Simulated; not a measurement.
# Rb2Zn8As3P3, a composed functional: a self-consistent calculation at fixed positions

Program: an electronic-structure code (development build), plane waves with its own PAW datasets. The cell is a stack of two films. It was generated, and needn't be a real material.

## Input

Lengths are in Å, energies in eV and positions fractional. Keys for the starting density, mixing and convergence are left out.

```yaml
crystal:
  lattice:
    - [10.110321, -0.050174, -0.086155]
    - [-0.02022, 4.096984, -0.037016]
    - [-0.07758, -0.082711, 9.186754]
  atoms:
    - { symbol: Rb, position: [0.229703, 0.278972, 0.122284] }
    - { symbol: Zn, position: [0.892468, 0.244811, 0.355847] }
    - { symbol: Zn, position: [0.889764, 0.757518, 0.118518] }
    - { symbol: Zn, position: [0.588395, 0.281168, 0.352265] }
    - { symbol: Zn, position: [0.576415, 0.748279, 0.121742] }
    - { symbol: As, position: [0.022859, 0.791277, 0.34774] }
    - { symbol: As, position: [0.45133, 0.758296, 0.351561] }
    - { symbol: As, position: [0.730748, 0.266416, 0.11992] }
    - { symbol: Rb, position: [0.534822, 0.504963, 0.843073] }
    - { symbol: Zn, position: [0.204691, 0.515166, 0.632958] }
    - { symbol: Zn, position: [0.191768, 0.03543, 0.842207] }
    - { symbol: Zn, position: [0.882505, 0.54202, 0.618035] }
    - { symbol: Zn, position: [0.88583, 0.015544, 0.849043] }
    - { symbol: P, position: [0.324746, 0.009478, 0.625194] }
    - { symbol: P, position: [0.764346, 0.040118, 0.630526] }
    - { symbol: P, position: [0.040679, 0.533053, 0.841052] }
kpoints:
  mp_grid: { grid: [2, 5, 2], shift: [0.5, 0.0, 0.5] }
magnetization:
  spin_polarized: false
scf:
  occupations: { method: fermi_dirac }
  lower_state_search: "off"
hamiltonian:
  pseudopotentials: { kind: paw }
  xc: { exchange: r2scan, correlation: pbe }
basis:
  ecutwfc: 500
```

## Result

- Free energy: -50025.8445 eV per cell, -3126.6153 eV per atom (its zero depends on the PAW datasets)
- Energy extrapolated to zero smearing: -50025.8161 eV per cell
- Valence electrons: 174
- k-points at the start of the run: 10
- Spin: not polarised

Electrons near each atom are the smooth valence density's integral over a sphere (radii in Å: Rb 1.40, Zn 1.40, As 1.40, P 1.39). The spheres may overlap, only waves up to 11 Å⁻¹ are summed, and the values aren't ionic charges.

| Atom | Electrons |
|---|---|
| Rb 1 | 7.48 |
| Zn 2 | 11.28 |
| Zn 3 | 11.16 |
| Zn 4 | 11.17 |
| Zn 5 | 11.24 |
| As 6 | 14.15 |
| As 7 | 14.05 |
| As 8 | 14.23 |
| Rb 9 | 7.49 |
| Zn 10 | 11.21 |
| Zn 11 | 11.23 |
| Zn 12 | 11.27 |
| Zn 13 | 11.19 |
| P 14 | 4.42 |
| P 15 | 4.51 |
| P 16 | 4.58 |

Long-wave Fourier components of the smooth valence density, as its integral over the cell times exp(-iG·r), in electrons:

| h k l | d, Å | Re | Im |
|---|---|---|---|
| 1 0 0 | 10.109 | 17.0 | 20.3 |
| 0 0 1 | 9.185 | -0.56 | -20.3 |
| 1 0 -1 | 6.856 | -25.1 | -5.97 |
| 1 0 1 | 6.741 | 19.4 | 25.4 |
| 2 0 0 | 5.054 | 8.15 | 8.59 |
| 0 0 2 | 4.592 | -22.5 | 5.15 |
| 2 0 -1 | 4.460 | -11.8 | 12.7 |
| 2 0 1 | 4.396 | -17.3 | -34.4 |
| 1 0 -2 | 4.208 | -12.9 | 2.33 |
| 1 0 2 | 4.154 | 8.37 | 3.40 |
| 0 1 0 | 4.096 | -2.28 | 6.53 |
| 1 -1 0 | 3.810 | -2.94 | -2.40 |
| 1 1 0 | 3.783 | 17.4 | 0.09 |
| 0 1 -1 | 3.767 | 7.46 | -2.64 |

This state isn't known to be the ground state.
